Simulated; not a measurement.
# Sc4Cu4, a composed functional: a self-consistent calculation at fixed positions

Program: an electronic-structure code (development build), plane waves with its own PAW datasets. The cell is strained, with displaced atoms. It was generated, and needn't be a real material.

## Input

Lengths are in Å, energies in eV and positions fractional. Keys for the starting density, mixing and convergence are left out.

```yaml
crystal:
  lattice:
    - [3.293538, 0.009924, -3.310349]
    - [0.07307, 6.593573, 0.053222]
    - [3.277556, 0.063146, 3.294367]
  atoms:
    - { symbol: Sc, position: [0.977075, 0.243762, 0.46513] }
    - { symbol: Sc, position: [0.889591, 0.710029, 0.472134] }
    - { symbol: Sc, position: [0.564319, 0.194075, 0.018462] }
    - { symbol: Sc, position: [0.458275, 0.738913, 0.02159] }
    - { symbol: Cu, position: [0.033038, 0.00164, 0.102868] }
    - { symbol: Cu, position: [0.987546, 0.49129, 0.016045] }
    - { symbol: Cu, position: [0.374614, 0.968582, 0.515013] }
    - { symbol: Cu, position: [0.420103, 0.462551, 0.459888] }
kpoints:
  mp_grid: { grid: [4, 3, 4], shift: [0.0, 0.5, 0.5] }
magnetization:
  spin_polarized: false
scf:
  occupations: { method: cold, width: 0.2478 }
  lower_state_search: "off"
hamiltonian:
  pseudopotentials: { kind: paw }
  xc: { exchange: { rpw86: 0.42, rpbe: 0.58 }, correlation: pbe }
basis:
  ecutwfc: 420
```

## Result

- Free energy: -35147.7656 eV per cell, -4393.4707 eV per atom (its zero depends on the PAW datasets)
- Energy extrapolated to zero smearing: -35147.7699 eV per cell
- Valence electrons: 120
- k-points at the start of the run: 24
- Spin: not polarised

Electrons near each atom are the smooth valence density's integral over a sphere (radii in Å: Sc 1.40, Cu 1.40). The spheres may overlap, only waves up to 11 Å⁻¹ are summed, and the values aren't ionic charges.

| Atom | Electrons |
|---|---|
| Sc 1 | 9.76 |
| Sc 2 | 9.56 |
| Sc 3 | 9.53 |
| Sc 4 | 9.57 |
| Cu 5 | 18.75 |
| Cu 6 | 18.55 |
| Cu 7 | 18.61 |
| Cu 8 | 18.53 |

Long-wave Fourier components of the smooth valence density, as its integral over the cell times exp(-iG·r), in electrons:

| h k l | d, Å | Re | Im |
|---|---|---|---|
| 0 1 0 | 6.592 | 0.81 | -1.56 |
| 1 0 0 | 4.670 | 5.60 | -14.5 |
| 0 0 1 | 4.646 | -2.70 | -19.9 |
| 0 1 1 | 3.847 | -1.66 | -2.55 |
| 1 1 0 | 3.818 | 0.87 | -10.8 |
| 1 -1 0 | 3.803 | -2.34 | -5.59 |
| 0 1 -1 | 3.750 | 1.50 | 2.69 |
| 1 0 -1 | 3.302 | 27.6 | 21.2 |
| 0 2 0 | 3.296 | 33.2 | 4.92 |
| 1 0 1 | 3.285 | 24.5 | 3.22 |
| 1 -1 -1 | 2.972 | -12.7 | 14.1 |
| 1 1 1 | 2.966 | 1.48 | -9.30 |
| 1 1 -1 | 2.933 | -0.01 | 11.0 |
| 1 -1 1 | 2.914 | -11.2 | -8.56 |

This state isn't known to be the ground state.
